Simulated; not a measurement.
# F2Ba2S2Pd, PBE with spin-orbit coupling: a self-consistent calculation at fixed positions

Program: an electronic-structure code (development build), plane waves with its own PAW datasets. The cell is a known structure type with other elements put in, at an estimated volume. It was generated, and needn't be a real material.

## Input

Lengths are in Å, energies in eV and positions fractional. Keys for the starting density, mixing and convergence are left out.

```yaml
crystal:
  lattice:
    - [0.0, 4.428146, 0.0]
    - [4.428146, 0.0, 0.0]
    - [2.214073, 2.214073, -7.512114]
  atoms:
    - { symbol: F, position: [0.75, 0.25, 0.5] }
    - { symbol: F, position: [0.25, 0.75, 0.5] }
    - { symbol: Ba, position: [0.3652, 0.3652, 0.2696] }
    - { symbol: Ba, position: [0.6348, 0.6348, 0.7304] }
    - { symbol: S, position: [0.5, 0.0, 0.0] }
    - { symbol: S, position: [0.0, 0.5, 0.0] }
    - { symbol: Pd, position: [0.0, 0.0, 0.0], spin: 1, spin_axis: [0.27205, 0.27205, -0.92303] }
kpoints:
  mp_grid: { grid: [4, 4, 3], shift: [0.0, 0.0, 0.5] }
magnetization:
  noncollinear: true
  spin_orbit: true
scf:
  occupations: { method: fermi_dirac }
hamiltonian:
  pseudopotentials: { kind: paw_fr }
  xc: pbe
basis:
  ecutwfc: 420
```

## Result

- Free energy: -22313.3253 eV per cell, -3187.6179 eV per atom (its zero depends on the PAW datasets)
- Energy extrapolated to zero smearing: -22313.2701 eV per cell
- Valence electrons: 64
- k-points at the start of the run: 17
- Spin: spinor wavefunctions, with every site's spin moment under 0.01 μB

Electrons near each atom are the smooth valence density's integral over a sphere (radii in Å: F 0.96, Ba 1.40, S 1.32, Pd 1.40). The spheres may overlap, only waves up to 11 Å⁻¹ are summed, and the values aren't ionic charges.

| Atom | Electrons |
|---|---|
| F 1 | 6.67 |
| F 2 | 6.67 |
| Ba 3 | 7.40 |
| Ba 4 | 7.40 |
| S 5 | 5.76 |
| S 6 | 5.76 |
| Pd 7 | 17.86 |

Long-wave Fourier components of the smooth valence density, as its integral over the cell times exp(-iG·r), in electrons:

| h k l | d, Å | Re | Im |
|---|---|---|---|
| 0 0 1 | 7.512 | 11.6 | 0.00 |
| 0 1 0 | 4.247 | 6.74 | 0.00 |
| 0 1 1 | 4.247 | 6.74 | 0.00 |
| 1 0 0 | 4.247 | 6.74 | 0.00 |
| 1 0 1 | 4.247 | 6.74 | 0.00 |
| 0 0 2 | 3.756 | 23.5 | 0.00 |
| 0 1 2 | 3.317 | 19.2 | 0.00 |
| 0 1 -1 | 3.317 | 19.2 | 0.00 |
| 1 0 2 | 3.317 | 19.2 | 0.00 |
| 1 0 -1 | 3.317 | 19.2 | 0.00 |
| 1 1 1 | 3.131 | 2.31 | 0.00 |
| 1 -1 0 | 3.131 | 2.31 | 0.00 |
| 1 1 0 | 2.890 | 16.4 | 0.00 |
| 1 1 2 | 2.890 | 16.4 | 0.00 |

This state isn't known to be the ground state.
